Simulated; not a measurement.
# KH, PBE: a self-consistent calculation at fixed positions

Program: an electronic-structure code (development build), plane waves with its own PAW datasets. The cell is a known structure type with other elements put in, at an estimated volume. It was generated, and needn't be a real material.

## Input

Lengths are in Å, energies in eV and positions fractional. Keys for the starting density, mixing and convergence are left out.

```yaml
crystal:
  lattice:
    - [0.0, 2.841619, 2.841619]
    - [2.841619, 0.0, 2.841619]
    - [2.841619, 2.841619, 0.0]
  atoms:
    - { symbol: K, position: [0.0, 0.0, 0.0] }
    - { symbol: H, position: [0.5, 0.5, 0.5] }
kpoints:
  mp_grid: { grid: [6, 6, 6], shift: [0.0, 0.0, 0.0] }
magnetization:
  spin_polarized: false
scf:
  occupations: { method: cold, width: 0.2106 }
  lower_state_search: "off"
hamiltonian:
  pseudopotentials: { kind: paw }
  xc: pbe
basis:
  ecutwfc: 420
```

## Result

- Free energy: -1554.0574 eV per cell, -777.0287 eV per atom (its zero depends on the PAW datasets)
- Energy extrapolated to zero smearing: -1554.0574 eV per cell
- Valence electrons: 10
- k-points at the start of the run: 16
- Spin: not polarised

Electrons near each atom are the smooth valence density's integral over a sphere (radii in Å: K 1.40, H 0.66). The spheres may overlap, only waves up to 11 Å⁻¹ are summed, and the values aren't ionic charges.

| Atom | Electrons |
|---|---|
| K 1 | 7.84 |
| H 2 | 0.61 |

Long-wave Fourier components of the smooth valence density, as its integral over the cell times exp(-iG·r), in electrons:

| h k l | d, Å | Re | Im |
|---|---|---|---|
| 0 0 1 | 3.281 | 4.54 | 0.00 |
| 0 1 0 | 3.281 | 4.54 | 0.00 |
| 1 0 0 | 3.281 | 4.54 | 0.00 |
| 1 1 1 | 3.281 | 4.54 | 0.00 |
| 0 1 1 | 2.842 | 5.63 | 0.00 |
| 1 0 1 | 2.842 | 5.63 | 0.00 |
| 1 1 0 | 2.842 | 5.63 | 0.00 |
| 1 2 1 | 2.009 | 3.41 | 0.00 |
| 2 1 1 | 2.009 | 3.41 | 0.00 |
| 0 1 -1 | 2.009 | 3.41 | 0.00 |
| 1 0 -1 | 2.009 | 3.41 | 0.00 |
| 1 1 2 | 2.009 | 3.41 | 0.00 |
| 1 -1 0 | 2.009 | 3.41 | 0.00 |
| 0 1 2 | 1.714 | 1.77 | 0.00 |

This state isn't known to be the ground state.
